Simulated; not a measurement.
# YPd2Ge2, a composed functional: a self-consistent calculation at fixed positions

Program: an electronic-structure code (development build), plane waves with its own PAW datasets. The cell is a known structure type with other elements put in, at an estimated volume. It was generated, and needn't be a real material.

## Input

Lengths are in Å, energies in eV and positions fractional. Keys for the starting density, mixing and convergence are left out.

```yaml
crystal:
  lattice:
    - [0.0, 4.24127266, 0.0]
    - [4.24127266, 0.0, 0.0]
    - [2.12063583, 2.12063583, -4.93744294]
  atoms:
    - { symbol: "Y", position: [0.0, 0.0, 0.0] }
    - { symbol: Pd, position: [0.75, 0.25, 0.5], spin: 1.0 }
    - { symbol: Pd, position: [0.25, 0.75, 0.5], spin: 1.0 }
    - { symbol: Ge, position: [0.371, 0.371, 0.258] }
    - { symbol: Ge, position: [0.629, 0.629, 0.742] }
kpoints:
  mp_grid: { grid: [3, 3, 2], shift: [0, 0, 0] }
magnetization:
  spin_polarized: true
scf:
  occupations: { method: fermi_dirac, width: 0.0351 }
hamiltonian:
  pseudopotentials: { kind: paw }
  xc: { preset: r2scan0, exx: 0.128 }
basis:
  ecutwfc: 500
```

## Result

The hybrid ran on the mesh above. Its free energy and density were then corrected to a 5×5×4 mesh, by adding the change that an r2SCAN run showed between the two meshes.

- Free energy: -26438.9380 eV per cell, -5287.7876 eV per atom (its zero depends on the PAW datasets)
- Valence electrons: 75
- k-points at the start of the run: 8
- Spin: collinear, with every site's spin moment under 0.01 μB

Electrons near each atom are the smooth valence density's integral over a sphere (radii in Å: Y 1.40, Pd 1.40, Ge 1.40). The spheres may overlap, only waves up to 11 Å⁻¹ are summed, and the values aren't ionic charges.

| Atom | Electrons |
|---|---|
| Y 1 | 8.67 |
| Pd 2 | 17.69 |
| Pd 3 | 17.69 |
| Ge 4 | 13.42 |
| Ge 5 | 13.42 |

Long-wave Fourier components of the smooth valence density, as its integral over the cell times exp(-iG·r), in electrons:

| h k l | d, Å | Re | Im |
|---|---|---|---|
| 0 0 1 | 4.937 | -23.7 | 0.00 |
| 0 1 0 | 3.897 | -8.50 | 0.00 |
| 1 0 0 | 3.897 | -8.50 | 0.00 |
| 0 1 1 | 3.897 | -8.51 | 0.00 |
| 1 0 1 | 3.897 | -8.51 | 0.00 |
| 1 -1 0 | 2.999 | 1.08 | 0.00 |
| 1 1 1 | 2.999 | 1.07 | 0.00 |
| 0 1 2 | 2.600 | 17.7 | 0.00 |
| 0 1 -1 | 2.600 | 17.7 | 0.00 |
| 1 0 2 | 2.600 | 17.7 | 0.00 |
| 1 0 -1 | 2.600 | 17.7 | 0.00 |
| 1 1 0 | 2.563 | 23.6 | 0.00 |
| 1 1 2 | 2.563 | 23.6 | 0.00 |
| 1 -1 1 | 2.563 | 23.6 | 0.00 |

This state isn't known to be the ground state.
